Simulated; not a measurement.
# Pt4Zr4Ge4, a composed functional: a self-consistent calculation at fixed positions

Program: an electronic-structure code (development build), plane waves with its own PAW datasets. The cell is a known structure type with other elements put in, at an estimated volume, with no exact symmetry. It was generated, and needn't be a real material.

## Input

Lengths are in Å, energies in eV and positions fractional. Keys for the starting density, mixing and convergence are left out.

```yaml
crystal:
  lattice:
    - [6.39130487, 0.00792129, -0.00028429]
    - [0.00472923, 3.87058105, 0.02950459]
    - [-0.00032719, 0.05688845, 7.50246603]
  atoms:
    - { symbol: Pt, position: [0.139308, 0.265295, 0.063525] }
    - { symbol: Pt, position: [0.364638, 0.747918, 0.567805] }
    - { symbol: Pt, position: [0.653992, 0.266944, 0.436337] }
    - { symbol: Pt, position: [0.850736, 0.742912, 0.93294] }
    - { symbol: Zr, position: [0.02148, 0.237316, 0.687081] }
    - { symbol: Zr, position: [0.48613, 0.742042, 0.182707] }
    - { symbol: Zr, position: [0.522384, 0.265631, 0.81784] }
    - { symbol: Zr, position: [0.986566, 0.758635, 0.329177] }
    - { symbol: Ge, position: [0.24459, 0.245446, 0.355511] }
    - { symbol: Ge, position: [0.250961, 0.748695, 0.881337] }
    - { symbol: Ge, position: [0.767113, 0.220271, 0.11491] }
    - { symbol: Ge, position: [0.734112, 0.755737, 0.629993] }
kpoints:
  mp_grid: { grid: [3, 5, 3], shift: [0.0, 0.5, 0.5] }
magnetization:
  spin_polarized: false
scf:
  occupations: { method: fermi_dirac, width: 0.1279 }
  lower_state_search: "off"
hamiltonian:
  pseudopotentials: { kind: paw }
  xc: { exchange: rpw86, correlation: pbe }
basis:
  ecutwfc: 420
```

## Result

- Free energy: -84608.9959 eV per cell, -7050.7497 eV per atom (its zero depends on the PAW datasets)
- Energy extrapolated to zero smearing: -84608.9209 eV per cell
- Valence electrons: 176
- k-points at the start of the run: 23
- Spin: not polarised

Electrons near each atom are the smooth valence density's integral over a sphere (radii in Å: Pt 1.40, Zr 1.40, Ge 1.40). The spheres may overlap, only waves up to 11 Å⁻¹ are summed, and the values aren't ionic charges.

| Atom | Electrons |
|---|---|
| Pt 1 | 17.48 |
| Pt 2 | 17.33 |
| Pt 3 | 17.33 |
| Pt 4 | 17.44 |
| Zr 5 | 10.21 |
| Zr 6 | 10.25 |
| Zr 7 | 10.31 |
| Zr 8 | 10.31 |
| Ge 9 | 13.79 |
| Ge 10 | 13.75 |
| Ge 11 | 13.81 |
| Ge 12 | 13.89 |

Long-wave Fourier components of the smooth valence density, as the integral over the cell of the density times exp(-iG·r), in electrons:

| h k l | d, Å | Re | Im |
|---|---|---|---|
| 0 0 1 | 7.502 | 2.02 | 0.63 |
| 1 0 0 | 6.391 | 0.53 | 1.67 |
| 1 0 -1 | 4.865 | 21.6 | 1.53 |
| 1 0 1 | 4.865 | 17.3 | -3.56 |
| 0 1 0 | 3.870 | -0.86 | 0.36 |
| 0 0 2 | 3.751 | 14.9 | 0.69 |
| 0 1 1 | 3.461 | -24.4 | -2.15 |
| 0 1 -1 | 3.418 | 24.1 | -0.64 |
| 1 1 0 | 3.314 | 1.75 | -2.71 |
| 1 -1 0 | 3.307 | 1.93 | 5.67 |
| 1 0 -2 | 3.235 | -10.3 | 1.41 |
| 1 0 2 | 3.235 | 11.7 | 5.22 |
| 2 0 0 | 3.196 | -26.0 | -1.40 |
| 1 1 1 | 3.046 | -4.32 | 3.01 |

This state isn't known to be the ground state.
